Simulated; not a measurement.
# WC, HSE06: a self-consistent calculation at fixed positions

Program: an electronic-structure code (development build), plane waves with its own PAW datasets. The cell matches entry 2102256 of the Crystallography Open Database, at 1.043 times its volume per atom.

## Input

Lengths are in Å, energies in eV and positions fractional. Keys for the starting density, mixing and convergence are left out.

```yaml
crystal:
  lattice:
    - [2.94033775, 0.0, 0.0]
    - [-1.47016888, 2.54640308, 0.0]
    - [0.0, 0.0, 2.86721975]
  atoms:
    - { symbol: W, position: [0.0, 0.0, 0.0], spin: 1.0 }
    - { symbol: C, position: [0.66667, 0.33333, 0.5] }
kpoints:
  mp_grid: { grid: [4, 4, 4], shift: [0, 0, 0] }
magnetization:
  spin_polarized: true
scf:
  occupations: { method: fermi_dirac }
hamiltonian:
  pseudopotentials: { kind: paw }
  xc: hse06
basis:
  ecutwfc: 420
```

## Result

The hybrid ran on the mesh above. Its free energy and density were then corrected to a 7×7×6 mesh, by adding the change that a PBE run showed between the two meshes.

- Free energy: -10637.0204 eV per cell, -5318.5102 eV per atom (its zero depends on the PAW datasets)
- Valence electrons: 18
- k-points at the start of the run: 12
- Spin: collinear, with every site's spin moment under 0.01 μB

Electrons near each atom are the smooth valence density's integral over a sphere (radii in Å: W 1.40, C 1.06). The spheres may overlap, only waves up to 11 Å⁻¹ are summed, and the values aren't ionic charges.

| Atom | Electrons |
|---|---|
| W 1 | 12.82 |
| C 2 | 4.04 |

Long-wave Fourier components of the smooth valence density, as its integral over the cell times exp(-iG·r), in electrons:

| h k l | d, Å | Re | Im |
|---|---|---|---|
| 0 0 1 | 2.867 | 4.64 | 0.00 |
| 1 0 0 | 2.546 | 4.89 | 1.63 |
| 1 -1 0 | 2.546 | 4.89 | -1.63 |
| 0 1 0 | 2.546 | 4.89 | -1.63 |
| 1 0 1 | 1.904 | 3.97 | -0.93 |
| 1 0 -1 | 1.904 | 3.97 | -0.93 |
| 1 -1 1 | 1.904 | 3.97 | 0.93 |
| 1 -1 -1 | 1.904 | 3.97 | 0.93 |
| 0 1 1 | 1.904 | 3.97 | 0.93 |
| 0 1 -1 | 1.904 | 3.97 | 0.93 |
| 2 -1 0 | 1.470 | 2.12 | 0.00 |
| 1 1 0 | 1.470 | 2.12 | 0.00 |
| 1 -2 0 | 1.470 | 2.12 | 0.00 |
| 0 0 2 | 1.434 | 1.92 | 0.00 |

This state isn't known to be the ground state.
